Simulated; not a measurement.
# Fe2Cl2O2, r2SCAN: a self-consistent calculation at fixed positions

Program: an electronic-structure code (development build), plane waves with its own PAW datasets. The cell is strained, with displaced atoms. It was generated, and needn't be a real material.

## Input

Lengths are in Å, energies in eV and positions fractional. Keys for the starting density, mixing and convergence are left out.

```yaml
crystal:
  lattice:
    - [3.735746, 0.017868, 0.003041]
    - [0.03645, 7.590041, 0.002985]
    - [0.002676, 0.001287, 3.298397]
  atoms:
    - { symbol: Fe, position: [0.001051, 0.086986, 0.504754] }
    - { symbol: Fe, position: [0.519349, 0.886472, 0.003839] }
    - { symbol: Cl, position: [0.97334, 0.299373, 0.028744] }
    - { symbol: Cl, position: [0.491436, 0.704044, 0.455488] }
    - { symbol: O, position: [0.017879, 0.878961, 0.987205] }
    - { symbol: O, position: [0.517499, 0.075325, 0.496494] }
kpoints:
  mp_grid: { grid: [5, 3, 6], shift: [0.5, 0.5, 0.0] }
magnetization:
  spin_polarized: false
scf:
  occupations: { method: cold, width: 0.1006 }
  lower_state_search: "off"
hamiltonian:
  pseudopotentials: { kind: paw }
  xc: r2scan
basis:
  ecutwfc: 500
```

## Result

- Free energy: -12274.9106 eV per cell, -2045.8184 eV per atom (its zero depends on the PAW datasets)
- Energy extrapolated to zero smearing: -12274.9123 eV per cell
- Valence electrons: 58
- k-points at the start of the run: 46
- Spin: not polarised

Electrons near each atom are the smooth valence density's integral over a sphere (radii in Å: Fe 1.40, Cl 1.28, O 0.95). The spheres may overlap, only waves up to 11 Å⁻¹ are summed, and the values aren't ionic charges.

| Atom | Electrons |
|---|---|
| Fe 1 | 16.14 |
| Fe 2 | 16.55 |
| Cl 3 | 6.22 |
| Cl 4 | 6.39 |
| O 5 | 5.67 |
| O 6 | 5.70 |

Long-wave Fourier components of the smooth valence density, as its integral over the cell times exp(-iG·r), in electrons:

| h k l | d, Å | Re | Im |
|---|---|---|---|
| 0 1 0 | 7.590 | 29.6 | 3.38 |
| 0 2 0 | 3.795 | 3.16 | 2.38 |
| 1 0 0 | 3.736 | 0.01 | 1.93 |
| 1 1 0 | 3.364 | 0.82 | -15.2 |
| 1 -1 0 | 3.339 | -0.04 | 17.1 |
| 0 0 1 | 3.298 | 0.07 | -1.49 |
| 0 1 1 | 3.026 | -1.54 | 12.5 |
| 0 1 -1 | 3.024 | -2.36 | 11.1 |
| 1 2 0 | 2.675 | 0.48 | -9.26 |
| 1 -2 0 | 2.650 | 2.13 | 9.51 |
| 0 3 0 | 2.530 | -4.20 | -2.63 |
| 0 2 1 | 2.490 | -5.21 | 29.6 |
| 0 2 -1 | 2.489 | -5.23 | 27.5 |
| 1 0 1 | 2.474 | -7.50 | 2.16 |

This state isn't known to be the ground state.
